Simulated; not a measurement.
# Th2S2O2, a composed functional: a self-consistent calculation at fixed positions

Program: an electronic-structure code (development build), plane waves with its own PAW datasets. The cell is a known structure type with other elements put in, then strained and with its atoms displaced. It was generated, and needn't be a real material.

## Input

Lengths are in Å, energies in eV and positions fractional. Keys for the starting density, mixing and convergence are left out.

```yaml
crystal:
  lattice:
    - [4.091678, 3.3e-05, -3.0e-06]
    - [3.3e-05, 4.090947, -2.0e-06]
    - [-6.0e-06, -4.0e-06, 7.14434]
  atoms:
    - { symbol: Th, position: [0.253188, 0.222136, 0.200553] }
    - { symbol: Th, position: [0.746554, 0.734456, 0.779443] }
    - { symbol: S, position: [0.262012, 0.263028, 0.63531] }
    - { symbol: S, position: [0.761045, 0.77449, 0.385551] }
    - { symbol: O, position: [0.754067, 0.25179, 0.001277] }
    - { symbol: O, position: [0.218351, 0.751535, 0.015419] }
kpoints:
  mp_grid: { grid: [5, 5, 3], shift: [0.5, 0.5, 0.5] }
magnetization:
  spin_polarized: false
scf:
  occupations: { method: fermi_dirac }
  lower_state_search: "off"
hamiltonian:
  pseudopotentials: { kind: paw }
  xc: { exchange: { b88: 0.21, rpbe: 0.79 }, correlation: pbesol }
basis:
  ecutwfc: 420
```

## Result

- Free energy: -29522.7765 eV per cell, -4920.4628 eV per atom (its zero depends on the PAW datasets)
- Energy extrapolated to zero smearing: -29522.7765 eV per cell
- Valence electrons: 48
- k-points at the start of the run: 38
- Spin: not polarised

Electrons near each atom are the smooth valence density's integral over a sphere (radii in Å: Th 1.40, S 1.32, O 0.95). The spheres may overlap, only waves up to 11 Å⁻¹ are summed, and the values aren't ionic charges.

| Atom | Electrons |
|---|---|
| Th 1 | 8.42 |
| Th 2 | 8.38 |
| S 3 | 5.37 |
| S 4 | 5.38 |
| O 5 | 5.65 |
| O 6 | 5.66 |

Long-wave Fourier components of the smooth valence density, as its integral over the cell times exp(-iG·r), in electrons:

| h k l | d, Å | Re | Im |
|---|---|---|---|
| 0 0 1 | 7.144 | 8.70 | 0.15 |
| 1 0 0 | 4.092 | 0.89 | 0.12 |
| 0 1 0 | 4.091 | 0.76 | 0.04 |
| 0 0 2 | 3.572 | 0.95 | -2.19 |
| 1 0 -1 | 3.551 | 6.50 | -0.37 |
| 1 0 1 | 3.551 | -4.40 | -1.32 |
| 0 1 -1 | 3.550 | 4.45 | 0.99 |
| 0 1 1 | 3.550 | -4.52 | -2.88 |
| 1 1 0 | 2.893 | -3.24 | 0.66 |
| 1 -1 0 | 2.893 | 3.34 | -1.59 |
| 1 0 -2 | 2.691 | 8.94 | 0.23 |
| 1 0 2 | 2.691 | -6.78 | 0.57 |
| 0 1 -2 | 2.691 | 6.23 | 0.03 |
| 0 1 2 | 2.691 | -6.41 | 0.24 |

This state isn't known to be the ground state.
